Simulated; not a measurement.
# Br4Be2, r2SCAN: a self-consistent calculation at fixed positions

Program: an electronic-structure code (development build), plane waves with its own PAW datasets. The cell is a known structure type with other elements put in, then strained and with its atoms displaced. It was generated, and needn't be a real material.

## Input

Lengths are in Å, energies in eV and positions fractional. Keys for the starting density, mixing and convergence are left out.

```yaml
crystal:
  lattice:
    - [-0.025075, -0.048797, 5.582278]
    - [5.635551, -0.005101, -0.025354]
    - [2.82558, 5.257359, -2.849593]
  atoms:
    - { symbol: Br, position: [0.085725, 0.121991, 0.217296] }
    - { symbol: Br, position: [0.924611, 0.879566, 0.796542] }
    - { symbol: Br, position: [0.409379, 0.313326, 0.768495] }
    - { symbol: Br, position: [0.622421, 0.675773, 0.224139] }
    - { symbol: Be, position: [0.281192, 0.999716, 0.983496] }
    - { symbol: Be, position: [0.75542, 0.046687, 0.962379] }
kpoints:
  mp_grid: { grid: [4, 4, 4], shift: [0.0, 0.5, 0.5] }
magnetization:
  spin_polarized: false
scf:
  occupations: { method: fermi_dirac }
  lower_state_search: "off"
hamiltonian:
  pseudopotentials: { kind: paw }
  xc: r2scan
basis:
  ecutwfc: 500
```

## Result

- Free energy: -11364.4334 eV per cell, -1894.0722 eV per atom (its zero depends on the PAW datasets)
- Energy extrapolated to zero smearing: -11364.4334 eV per cell
- Valence electrons: 32
- k-points at the start of the run: 32
- Spin: not polarised

Electrons near each atom are the smooth valence density's integral over a sphere (radii in Å: Br 1.40, Be 1.31). The spheres may overlap, only waves up to 11 Å⁻¹ are summed, and the values aren't ionic charges.

| Atom | Electrons |
|---|---|
| Br 1 | 6.18 |
| Br 2 | 6.22 |
| Br 3 | 6.31 |
| Br 4 | 6.19 |
| Be 5 | 2.25 |
| Be 6 | 2.47 |

Long-wave Fourier components of the smooth valence density, as its integral over the cell times exp(-iG·r), in electrons:

| h k l | d, Å | Re | Im |
|---|---|---|---|
| 0 0 1 | 5.235 | 6.45 | 0.17 |
| 0 1 0 | 4.966 | 5.36 | -0.47 |
| 1 0 -1 | 4.962 | -0.35 | 0.99 |
| 0 1 1 | 4.958 | 5.76 | 0.80 |
| 1 0 0 | 4.890 | 0.80 | 0.56 |
| 1 -1 -1 | 3.984 | -3.09 | 0.53 |
| 1 1 0 | 3.948 | 0.70 | 0.00 |
| 1 -1 -2 | 3.187 | -12.5 | 0.82 |
| 1 1 -1 | 3.173 | 12.3 | -0.53 |
| 1 -1 0 | 3.153 | 11.3 | -0.86 |
| 1 1 1 | 3.131 | -11.3 | 0.68 |
| 1 0 -2 | 2.983 | 0.27 | -0.58 |
| 0 1 -1 | 2.970 | 0.06 | -0.23 |
| 0 1 2 | 2.965 | -0.92 | 1.01 |

This state isn't known to be the ground state.
